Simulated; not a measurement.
# Ni2KMn, PBE: a self-consistent calculation at fixed positions

Program: an electronic-structure code (development build), plane waves with its own PAW datasets. The cell is a known structure type with other elements put in, then strained and with its atoms displaced. It was generated, and needn't be a real material.

## Input

Lengths are in Å, energies in eV and positions fractional. Keys for the starting density, mixing and convergence are left out.

```yaml
crystal:
  lattice:
    - [0.004115, 3.137098, 3.105059]
    - [3.104055, 0.027012, 3.082162]
    - [3.153321, 3.163466, -0.022253]
  atoms:
    - { symbol: Ni, position: [0.204978, 0.269612, 0.246951] }
    - { symbol: Ni, position: [0.757711, 0.720975, 0.738267] }
    - { symbol: K, position: [0.497803, 0.473512, 0.532855] }
    - { symbol: Mn, position: [0.015352, 0.987873, 0.013044] }
kpoints:
  mp_grid: { grid: [5, 5, 5], shift: [0.0, 0.0, 0.0] }
magnetization:
  spin_polarized: false
scf:
  occupations: { method: fermi_dirac }
  lower_state_search: "off"
hamiltonian:
  pseudopotentials: { kind: paw }
  xc: pbe
basis:
  ecutwfc: 420
```

## Result

- Free energy: -17110.4454 eV per cell, -4277.6113 eV per atom (its zero depends on the PAW datasets)
- Energy extrapolated to zero smearing: -17110.2782 eV per cell
- Valence electrons: 60
- k-points at the start of the run: 63
- Spin: not polarised

Electrons near each atom are the smooth valence density's integral over a sphere (radii in Å: Ni 1.38, K 1.40, Mn 1.40). The spheres may overlap, only waves up to 11 Å⁻¹ are summed, and the values aren't ionic charges.

| Atom | Electrons |
|---|---|
| Ni 1 | 17.46 |
| Ni 2 | 17.44 |
| K 3 | 8.27 |
| Mn 4 | 14.26 |

Long-wave Fourier components of the smooth valence density, as its integral over the cell times exp(-iG·r), in electrons:

| h k l | d, Å | Re | Im |
|---|---|---|---|
| 0 0 1 | 3.643 | 4.91 | 0.21 |
| 1 1 1 | 3.609 | 5.97 | -0.95 |
| 1 0 0 | 3.603 | 10.4 | -0.62 |
| 0 1 0 | 3.567 | 1.17 | -0.22 |
| 1 0 1 | 3.136 | -11.5 | -7.41 |
| 0 1 1 | 3.126 | -11.4 | -2.35 |
| 1 1 0 | 3.104 | -11.6 | -3.35 |
| 1 1 2 | 2.233 | 33.8 | 3.07 |
| 1 0 -1 | 2.219 | 33.9 | 2.22 |
| 2 1 1 | 2.207 | 32.8 | 5.16 |
| 0 1 -1 | 2.206 | 33.8 | 2.18 |
| 1 -1 0 | 2.196 | 32.8 | -0.06 |
| 1 2 1 | 2.187 | 33.1 | 5.16 |
| 0 1 2 | 1.901 | 8.55 | 0.51 |

This state isn't known to be the ground state.
